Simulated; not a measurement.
# Si4O2N4, r2SCAN: a self-consistent calculation at fixed positions

Program: an electronic-structure code (development build), plane waves with its own PAW datasets. The cell is strained, with displaced atoms. It was generated, and needn't be a real material.

## Input

Lengths are in Å, energies in eV and positions fractional. Keys for the starting density, mixing and convergence are left out.

```yaml
crystal:
  lattice:
    - [4.446427, 2.727202, -0.013624]
    - [4.46315, -2.754344, -0.017466]
    - [0.01689, -0.003388, -4.825376]
  atoms:
    - { symbol: Si, position: [0.315615, 0.059525, 0.736971] }
    - { symbol: Si, position: [0.666189, 0.970096, 0.273617] }
    - { symbol: Si, position: [0.944477, 0.690534, 0.698058] }
    - { symbol: Si, position: [0.03513, 0.300616, 0.214462] }
    - { symbol: O, position: [0.219673, 0.787836, 0.75694] }
    - { symbol: O, position: [0.764508, 0.230675, 0.317883] }
    - { symbol: "N", position: [0.315474, 0.084555, 0.330898] }
    - { symbol: "N", position: [0.646548, 0.868607, 0.887401] }
    - { symbol: "N", position: [0.919173, 0.661921, 0.39317] }
    - { symbol: "N", position: [0.107651, 0.339049, 0.903962] }
kpoints:
  mp_grid: { grid: [4, 4, 4], shift: [0.5, 0.0, 0.0] }
magnetization:
  spin_polarized: false
scf:
  occupations: { method: fermi_dirac, width: 0.0175 }
  lower_state_search: "off"
hamiltonian:
  pseudopotentials: { kind: paw }
  xc: r2scan
basis:
  ecutwfc: 500
```

## Result

- Free energy: -5240.4968 eV per cell, -524.0497 eV per atom (its zero depends on the PAW datasets)
- Energy extrapolated to zero smearing: -5240.4968 eV per cell
- Valence electrons: 48
- k-points at the start of the run: 32
- Spin: not polarised

Electrons near each atom are the smooth valence density's integral over a sphere (radii in Å: Si 1.40, O 0.95, N 1.02). The spheres may overlap, only waves up to 11 Å⁻¹ are summed, and the values aren't ionic charges.

| Atom | Electrons |
|---|---|
| Si 1 | 5.78 |
| Si 2 | 5.80 |
| Si 3 | 6.27 |
| Si 4 | 6.74 |
| O 5 | 5.87 |
| O 6 | 5.92 |
| N 7 | 5.50 |
| N 8 | 5.29 |
| N 9 | 5.54 |
| N 10 | 5.52 |

Long-wave Fourier components of the smooth valence density, as the integral over the cell of the density times exp(-iG·r), in electrons:

| h k l | d, Å | Re | Im |
|---|---|---|---|
| 0 0 1 | 4.825 | -1.28 | -0.74 |
| 0 1 0 | 4.681 | 6.62 | 0.63 |
| 1 0 0 | 4.656 | 6.45 | -1.04 |
| 1 1 0 | 4.455 | -9.99 | -1.69 |
| 0 1 1 | 3.368 | -10.4 | -1.33 |
| 1 0 1 | 3.355 | 6.55 | -1.88 |
| 0 1 -1 | 3.352 | 10.1 | -0.14 |
| 1 0 -1 | 3.346 | -9.25 | -1.94 |
| 1 1 1 | 3.285 | -3.26 | -1.24 |
| 1 1 -1 | 3.262 | -3.20 | -2.25 |
| 1 -1 0 | 2.741 | -6.96 | -0.99 |
| 1 2 0 | 2.618 | -4.62 | -2.49 |
| 2 1 0 | 2.604 | -5.73 | 1.39 |
| 0 0 2 | 2.413 | -7.18 | 14.0 |

This state isn't known to be the ground state.
